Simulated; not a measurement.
# Cu2FeC6N6, a composed functional: a self-consistent calculation at fixed positions

Program: an electronic-structure code (development build), plane waves with its own PAW datasets. The cell is strained, with displaced atoms. It was generated, and needn't be a real material.

## Input

Lengths are in Å, energies in eV and positions fractional. Keys for the starting density, mixing and convergence are left out.

```yaml
crystal:
  lattice:
    - [0.070352, 4.94461, 4.938893]
    - [5.106128, -0.019037, 5.028281]
    - [5.05138, 4.979251, 0.035711]
  atoms:
    - { symbol: Cu, position: [0.501438, 0.503421, 0.502562] }
    - { symbol: Cu, position: [0.251748, 0.239398, 0.253303] }
    - { symbol: Fe, position: [0.008469, 0.016542, 0.985101] }
    - { symbol: C, position: [0.799507, 0.176096, 0.209519] }
    - { symbol: C, position: [0.787591, 0.190528, 0.816207] }
    - { symbol: C, position: [0.186503, 0.830778, 0.809368] }
    - { symbol: C, position: [0.223995, 0.808696, 0.183917] }
    - { symbol: C, position: [0.821978, 0.824412, 0.173848] }
    - { symbol: C, position: [0.181907, 0.172992, 0.818498] }
    - { symbol: "N", position: [0.681575, 0.323188, 0.290259] }
    - { symbol: "N", position: [0.685485, 0.323387, 0.685638] }
    - { symbol: "N", position: [0.314427, 0.683166, 0.70334] }
    - { symbol: "N", position: [0.315085, 0.696816, 0.314515] }
    - { symbol: "N", position: [0.689585, 0.688292, 0.311227] }
    - { symbol: "N", position: [0.333035, 0.298716, 0.673971] }
kpoints:
  mp_grid: { grid: [3, 3, 3], shift: [0.0, 0.0, 0.0] }
magnetization:
  spin_polarized: false
scf:
  occupations: { method: fermi_dirac }
  lower_state_search: "off"
hamiltonian:
  pseudopotentials: { kind: paw }
  xc:
    exchange: { pbe: { weight: 1.0, kappa: 1.124, mu: 0.1571 } }
    correlation: pbesol
basis:
  ecutwfc: 420
```

## Result

- Free energy: -21441.6266 eV per cell, -1429.4418 eV per atom (its zero depends on the PAW datasets)
- Energy extrapolated to zero smearing: -21441.4900 eV per cell
- Valence electrons: 108
- k-points at the start of the run: 14
- Spin: not polarised

Electrons near each atom are the smooth valence density's integral over a sphere (radii in Å: Cu 1.40, Fe 1.40, C 1.06, N 1.02). The spheres may overlap, only waves up to 11 Å⁻¹ are summed, and the values aren't ionic charges.

| Atom | Electrons |
|---|---|
| Cu 1 | 20.25 |
| Cu 2 | 17.67 |
| Fe 3 | 17.75 |
| C 4 | 4.55 |
| C 5 | 4.57 |
| C 6 | 4.21 |
| C 7 | 4.75 |
| C 8 | 4.02 |
| C 9 | 4.23 |
| N 10 | 5.31 |
| N 11 | 5.39 |
| N 12 | 5.08 |
| N 13 | 5.52 |
| N 14 | 5.02 |
| N 15 | 4.95 |

Long-wave Fourier components of the smooth valence density, as its integral over the cell times exp(-iG·r), in electrons:

| h k l | d, Å | Re | Im |
|---|---|---|---|
| 0 1 0 | 5.828 | -3.50 | -18.2 |
| 1 1 1 | 5.798 | -5.38 | 17.1 |
| 0 0 1 | 5.744 | -5.26 | -15.8 |
| 1 0 0 | 5.691 | -7.63 | -17.5 |
| 0 1 1 | 5.042 | 33.1 | -0.80 |
| 1 0 1 | 4.971 | 32.9 | 0.94 |
| 1 1 0 | 4.964 | 33.8 | -4.16 |
| 1 2 1 | 3.583 | 38.3 | -2.93 |
| 1 1 2 | 3.546 | 36.5 | 0.96 |
| 1 -1 0 | 3.534 | 37.7 | -1.86 |
| 0 1 -1 | 3.532 | 38.1 | -0.90 |
| 1 0 -1 | 3.494 | 37.8 | -1.45 |
| 2 1 1 | 3.494 | 37.5 | -0.78 |
| 0 2 1 | 3.054 | -3.31 | 14.7 |

This state isn't known to be the ground state.
